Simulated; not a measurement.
# SnLi8O6, PBEsol: a self-consistent calculation at fixed positions

Program: an electronic-structure code (development build), plane waves with its own PAW datasets. The cell is strained, with displaced atoms. It was generated, and needn't be a real material.

## Input

Lengths are in Å, energies in eV and positions fractional. Keys for the starting density, mixing and convergence are left out.

```yaml
crystal:
  lattice:
    - [2.735752, 4.742091, 0.001761]
    - [-2.714187, 4.729641, 0.027586]
    - [-0.031241, -3.141463, 4.973911]
  atoms:
    - { symbol: Sn, position: [0.980719, 0.002954, 0.972527] }
    - { symbol: Li, position: [0.416677, 0.10297, 0.320991] }
    - { symbol: Li, position: [0.758683, 0.451565, 0.348067] }
    - { symbol: Li, position: [0.069171, 0.777816, 0.304564] }
    - { symbol: Li, position: [0.564224, 0.871719, 0.628492] }
    - { symbol: Li, position: [0.221499, 0.558529, 0.648161] }
    - { symbol: Li, position: [0.938433, 0.223641, 0.680308] }
    - { symbol: Li, position: [0.366604, 0.305933, 0.979349] }
    - { symbol: Li, position: [0.710912, 0.674007, 0.06404] }
    - { symbol: O, position: [0.400335, 0.806148, 0.215397] }
    - { symbol: O, position: [0.094738, 0.331684, 0.242853] }
    - { symbol: O, position: [0.793544, 0.071959, 0.263943] }
    - { symbol: O, position: [0.664555, 0.201576, 0.759164] }
    - { symbol: O, position: [0.944426, 0.602886, 0.795514] }
    - { symbol: O, position: [0.340575, 0.906072, 0.755639] }
kpoints:
  mp_grid: { grid: [4, 4, 4], shift: [0.0, 0.5, 0.5] }
magnetization:
  spin_polarized: false
scf:
  occupations: { method: fermi_dirac }
  lower_state_search: "off"
hamiltonian:
  pseudopotentials: { kind: paw }
  xc: pbesol
basis:
  ecutwfc: 420
```

## Result

- Free energy: -10946.3261 eV per cell, -729.7551 eV per atom (its zero depends on the PAW datasets)
- Energy extrapolated to zero smearing: -10946.3261 eV per cell
- Valence electrons: 74
- k-points at the start of the run: 32
- Spin: not polarised

Electrons near each atom are the smooth valence density's integral over a sphere (radii in Å: Sn 1.40, Li 1.40, O 0.95). The spheres may overlap, only waves up to 11 Å⁻¹ are summed, and the values aren't ionic charges.

| Atom | Electrons |
|---|---|
| Sn 1 | 13.49 |
| Li 2 | 6.57 |
| Li 3 | 3.91 |
| Li 4 | 4.49 |
| Li 5 | 5.09 |
| Li 6 | 3.46 |
| Li 7 | 4.20 |
| Li 8 | 3.15 |
| Li 9 | 3.39 |
| O 10 | 5.78 |
| O 11 | 5.82 |
| O 12 | 5.75 |
| O 13 | 5.87 |
| O 14 | 5.72 |
| O 15 | 5.66 |

Long-wave Fourier components of the smooth valence density, as the integral over the cell of the density times exp(-iG·r), in electrons:

| h k l | d, Å | Re | Im |
|---|---|---|---|
| 0 0 1 | 4.983 | 11.1 | 0.59 |
| 0 1 0 | 4.511 | 14.6 | -0.77 |
| 1 1 -1 | 4.506 | 10.8 | 0.06 |
| 1 0 0 | 4.506 | 9.84 | 2.36 |
| 1 1 0 | 4.012 | 5.09 | -2.58 |
| 1 0 -1 | 4.008 | 9.90 | 1.02 |
| 0 1 -1 | 3.967 | 8.72 | 1.47 |
| 0 1 1 | 2.945 | 4.39 | 0.38 |
| 1 0 1 | 2.926 | 5.24 | 0.31 |
| 1 1 -2 | 2.925 | 10.3 | 1.81 |
| 2 1 -1 | 2.737 | -3.26 | 1.85 |
| 1 2 -1 | 2.726 | -5.58 | -2.17 |
| 1 -1 0 | 2.725 | -7.40 | 4.52 |
| 1 1 1 | 2.535 | 1.55 | 1.67 |

This state isn't known to be the ground state.
